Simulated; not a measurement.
# O9BaTa2Bi2, a composed functional: a self-consistent calculation at fixed positions

Program: an electronic-structure code (development build), plane waves with its own PAW datasets. The cell matches entry 1526608 of the Crystallography Open Database, at 1.002 times its volume per atom.

## Input

Lengths are in Å, energies in eV and positions fractional. Keys for the starting density, mixing and convergence are left out.

```yaml
crystal:
  lattice:
    - [-1.96428917, 1.96428917, 12.80007161]
    - [1.96428917, -1.96428917, 12.80007161]
    - [1.96428917, 1.96428917, -12.80007161]
  atoms:
    - { symbol: O, position: [0.34032, 0.34032, 0.0] }
    - { symbol: O, position: [0.65968, 0.65968, 0.0] }
    - { symbol: Ba, position: [0.0, 0.0, 0.0] }
    - { symbol: Ta, position: [0.412, 0.412, 0.0] }
    - { symbol: Ta, position: [0.588, 0.588, 0.0] }
    - { symbol: O, position: [0.5, 0.5, 0.0] }
    - { symbol: O, position: [0.75, 0.25, 0.5] }
    - { symbol: O, position: [0.25, 0.75, 0.5] }
    - { symbol: O, position: [0.92127, 0.42127, 0.5] }
    - { symbol: O, position: [0.42127, 0.92127, 0.5] }
    - { symbol: O, position: [0.07873, 0.57873, 0.5] }
    - { symbol: O, position: [0.57873, 0.07873, 0.5] }
    - { symbol: Bi, position: [0.20187, 0.20187, 0.0] }
    - { symbol: Bi, position: [0.79813, 0.79813, 0.0] }
kpoints:
  mp_grid: { grid: [5, 5, 6], shift: [0.5, 0.5, 0.5] }
magnetization:
  spin_polarized: false
scf:
  occupations: { method: fermi_dirac }
  lower_state_search: "off"
hamiltonian:
  pseudopotentials: { kind: paw }
  xc: { exchange: b88, correlation: pbe }
basis:
  ecutwfc: 420
```

## Result

- Free energy: -55920.2786 eV per cell, -3994.3056 eV per atom (its zero depends on the PAW datasets)
- Energy extrapolated to zero smearing: -55920.2784 eV per cell
- Valence electrons: 120
- k-points at the start of the run: 45
- Spin: not polarised

Electrons near each atom are the smooth valence density's integral over a sphere (radii in Å: O 0.95, Ba 1.40, Ta 1.40, Bi 1.40). The spheres may overlap, only waves up to 11 Å⁻¹ are summed, and the values aren't ionic charges.

| Atom | Electrons |
|---|---|
| O 1 | 5.71 |
| O 2 | 5.71 |
| Ba 3 | 7.46 |
| Ta 4 | 12.03 |
| Ta 5 | 12.03 |
| O 6 | 5.69 |
| O 7 | 5.65 |
| O 8 | 5.65 |
| O 9 | 5.80 |
| O 10 | 5.80 |
| O 11 | 5.80 |
| O 12 | 5.80 |
| Bi 13 | 12.55 |
| Bi 14 | 12.55 |

Long-wave Fourier components of the smooth valence density, as its integral over the cell times exp(-iG·r), in electrons:

| h k l | d, Å | Re | Im |
|---|---|---|---|
| 1 1 -1 | 12.800 | -0.91 | 0.00 |
| 2 2 -2 | 6.400 | 4.33 | 0.00 |
| 3 3 -3 | 4.267 | -22.2 | 0.00 |
| 0 1 0 | 3.883 | -13.7 | 0.00 |
| 0 1 -1 | 3.883 | -13.7 | 0.00 |
| 1 0 0 | 3.883 | -13.7 | 0.00 |
| 1 0 -1 | 3.883 | -13.7 | 0.00 |
| 1 2 -2 | 3.569 | -3.60 | 0.00 |
| 1 2 -1 | 3.569 | -3.60 | 0.00 |
| 2 1 -1 | 3.569 | -3.60 | 0.00 |
| 2 1 -2 | 3.569 | -3.60 | 0.00 |
| 4 4 -4 | 3.200 | -12.9 | 0.00 |
| 2 3 -3 | 3.117 | 24.9 | 0.00 |
| 3 2 -2 | 3.117 | 24.9 | 0.00 |

This state isn't known to be the ground state.
